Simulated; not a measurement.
# Ni2O8Mn3, PBE: a self-consistent calculation at fixed positions

Program: an electronic-structure code (development build), plane waves with its own PAW datasets. The cell is a known structure type with other elements put in, then strained and with its atoms displaced. It was generated, and needn't be a real material.

## Input

Lengths are in Å, energies in eV and positions fractional. Keys for the starting density, mixing and convergence are left out.

```yaml
crystal:
  lattice:
    - [4.832318, 2.804604, 0.002366]
    - [4.837107, -2.812843, 0.002278]
    - [1.128899, -0.001038, -4.769748]
  atoms:
    - { symbol: Ni, position: [0.273927, 0.283991, 0.572537] }
    - { symbol: Ni, position: [0.715075, 0.715818, 0.432828] }
    - { symbol: O, position: [0.349512, 0.89646, 0.630615] }
    - { symbol: O, position: [0.102883, 0.660082, 0.373129] }
    - { symbol: O, position: [0.646056, 0.115401, 0.363025] }
    - { symbol: O, position: [0.886761, 0.350895, 0.623031] }
    - { symbol: O, position: [0.088949, 0.107353, 0.143339] }
    - { symbol: O, position: [0.893554, 0.896044, 0.869224] }
    - { symbol: O, position: [0.39532, 0.409889, 0.894555] }
    - { symbol: O, position: [0.610836, 0.611907, 0.102521] }
    - { symbol: Mn, position: [0.253242, 0.740562, 0.997881] }
    - { symbol: Mn, position: [0.734514, 0.266847, 0.987808] }
    - { symbol: Mn, position: [0.988374, 0.009074, 0.500491] }
kpoints:
  mp_grid: { grid: [4, 4, 4], shift: [0.0, 0.0, 0.5] }
magnetization:
  spin_polarized: false
scf:
  occupations: { method: fermi_dirac }
  lower_state_search: "off"
hamiltonian:
  pseudopotentials: { kind: paw }
  xc: pbe
basis:
  ecutwfc: 420
```

## Result

- Free energy: -27910.3232 eV per cell, -2146.9479 eV per atom (its zero depends on the PAW datasets)
- Energy extrapolated to zero smearing: -27910.0551 eV per cell
- Valence electrons: 129
- k-points at the start of the run: 32
- Spin: not polarised

Electrons near each atom are the smooth valence density's integral over a sphere (radii in Å: Ni 1.38, O 0.95, Mn 1.40). The spheres may overlap, only waves up to 11 Å⁻¹ are summed, and the values aren't ionic charges.

| Atom | Electrons |
|---|---|
| Ni 1 | 17.85 |
| Ni 2 | 17.92 |
| O 3 | 5.69 |
| O 4 | 5.70 |
| O 5 | 5.69 |
| O 6 | 5.74 |
| O 7 | 5.70 |
| O 8 | 5.68 |
| O 9 | 5.72 |
| O 10 | 5.61 |
| Mn 11 | 16.02 |
| Mn 12 | 16.08 |
| Mn 13 | 16.14 |

Long-wave Fourier components of the smooth valence density, as its integral over the cell times exp(-iG·r), in electrons:

| h k l | d, Å | Re | Im |
|---|---|---|---|
| 0 1 0 | 4.827 | 5.88 | -0.26 |
| 1 0 0 | 4.820 | 7.62 | 1.49 |
| 0 0 1 | 4.770 | -15.2 | 1.19 |
| 1 1 0 | 4.705 | 15.7 | -0.57 |
| 1 1 1 | 3.817 | 35.6 | 1.89 |
| 0 1 1 | 3.613 | 2.86 | 0.48 |
| 1 0 1 | 3.610 | 2.28 | -0.70 |
| 0 1 -1 | 3.209 | -21.4 | 1.72 |
| 1 0 -1 | 3.207 | -21.3 | -0.04 |
| 1 1 -1 | 3.021 | 38.6 | 0.98 |
| 1 -1 0 | 2.809 | 17.1 | 0.97 |
| 1 2 0 | 2.741 | 20.8 | -0.48 |
| 2 1 0 | 2.737 | 22.7 | 1.47 |
| 1 2 1 | 2.614 | -30.5 | -1.10 |

This state isn't known to be the ground state.
